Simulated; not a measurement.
# SnCrF6, r2SCAN +U: a self-consistent calculation at fixed positions

Program: an electronic-structure code (development build), plane waves with its own PAW datasets. The cell is a known structure type with other elements put in, at an estimated volume. It was generated, and needn't be a real material.

## Input

Lengths are in Å, energies in eV and positions fractional. Keys for the starting density, mixing and convergence are left out.

```yaml
crystal:
  lattice:
    - [2.66261599, 4.61177853, 0.0]
    - [-2.66261599, 4.61177853, 0.0]
    - [0.0, -3.07451968, 4.63816845]
  atoms:
    - { symbol: Sn, position: [0.0, 0.0, 0.0] }
    - { symbol: Cr, position: [0.5, 0.5, 0.5] }
    - { symbol: F, position: [0.421, 0.809, 0.249] }
    - { symbol: F, position: [0.019, 0.421, 0.249] }
    - { symbol: F, position: [0.809, 0.019, 0.249] }
    - { symbol: F, position: [0.579, 0.191, 0.751] }
    - { symbol: F, position: [0.981, 0.579, 0.751] }
    - { symbol: F, position: [0.191, 0.981, 0.751] }
kpoints:
  mp_grid: { grid: [4, 4, 4], shift: [0.0, 0.0, 0.0] }
magnetization:
  spin_polarized: true
scf:
  occupations: { method: gaussian, width: 0.0691 }
hamiltonian:
  pseudopotentials: { kind: paw }
  xc: r2scan
  hubbard:
    projectors: all-electron-ortho-atomic
    sites: [{ species: Cr, l: d, u_eff: 2.48 }]
basis:
  ecutwfc: 500
```

## Result

- Free energy: -14281.6743 eV per cell, -1785.2093 eV per atom (its zero depends on the PAW datasets)
- Energy extrapolated to zero smearing: -14281.6743 eV per cell
- Valence electrons: 70
- k-points at the start of the run: 36 (the crystal's symmetry wasn't imposed)
- Spin: collinear
- Total spin moment of the cell: about 4.0 μB

Electrons near each atom are the smooth valence density's integral over a sphere (radii in Å: Sn 1.40, Cr 1.40, F 0.96). The spheres may overlap, only waves up to 11 Å⁻¹ are summed, and the values aren't ionic charges. The spin moments are the program's own, from other spheres that don't overlap.

| Atom | Electrons | Spin moment, μB |
|---|---|---|
| Sn 1 | 12.57 | 0.00 |
| Cr 2 | 12.32 | 3.56 |
| F 3 | 6.72 | -0.01 |
| F 4 | 6.72 | 0.00 |
| F 5 | 6.72 | 0.00 |
| F 6 | 6.72 | -0.01 |
| F 7 | 6.72 | 0.00 |
| F 8 | 6.72 | 0.00 |

Eigenvalues of the Hubbard occupation matrices (spin up; spin down):

- Cr 2 3d: 0.09 0.98 0.98 0.98 0.99; 0.01 0.01 0.02 0.05 0.06

Long-wave Fourier components of the smooth valence density, as its integral over the cell times exp(-iG·r), in electrons:

| h k l | d, Å | Re | Im |
|---|---|---|---|
| 0 0 1 | 4.638 | -0.55 | 0.00 |
| 0 1 0 | 4.378 | 5.17 | 0.00 |
| 1 0 0 | 4.378 | 5.20 | 0.00 |
| 1 1 -1 | 4.378 | 5.13 | 0.00 |
| 0 1 -1 | 3.844 | 15.8 | 0.00 |
| 1 0 -1 | 3.844 | 15.7 | 0.00 |
| 1 1 0 | 3.844 | 15.7 | 0.00 |
| 0 1 1 | 2.777 | 19.8 | 0.00 |
| 1 0 1 | 2.777 | 19.9 | 0.00 |
| 1 1 -2 | 2.777 | 20.0 | 0.00 |
| 1 -1 0 | 2.663 | 2.23 | 0.00 |
| 1 2 -1 | 2.663 | 2.28 | 0.00 |
| 2 1 -1 | 2.663 | 2.22 | 0.00 |
| 0 1 -2 | 2.383 | -6.07 | 0.00 |

This state isn't known to be the ground state.
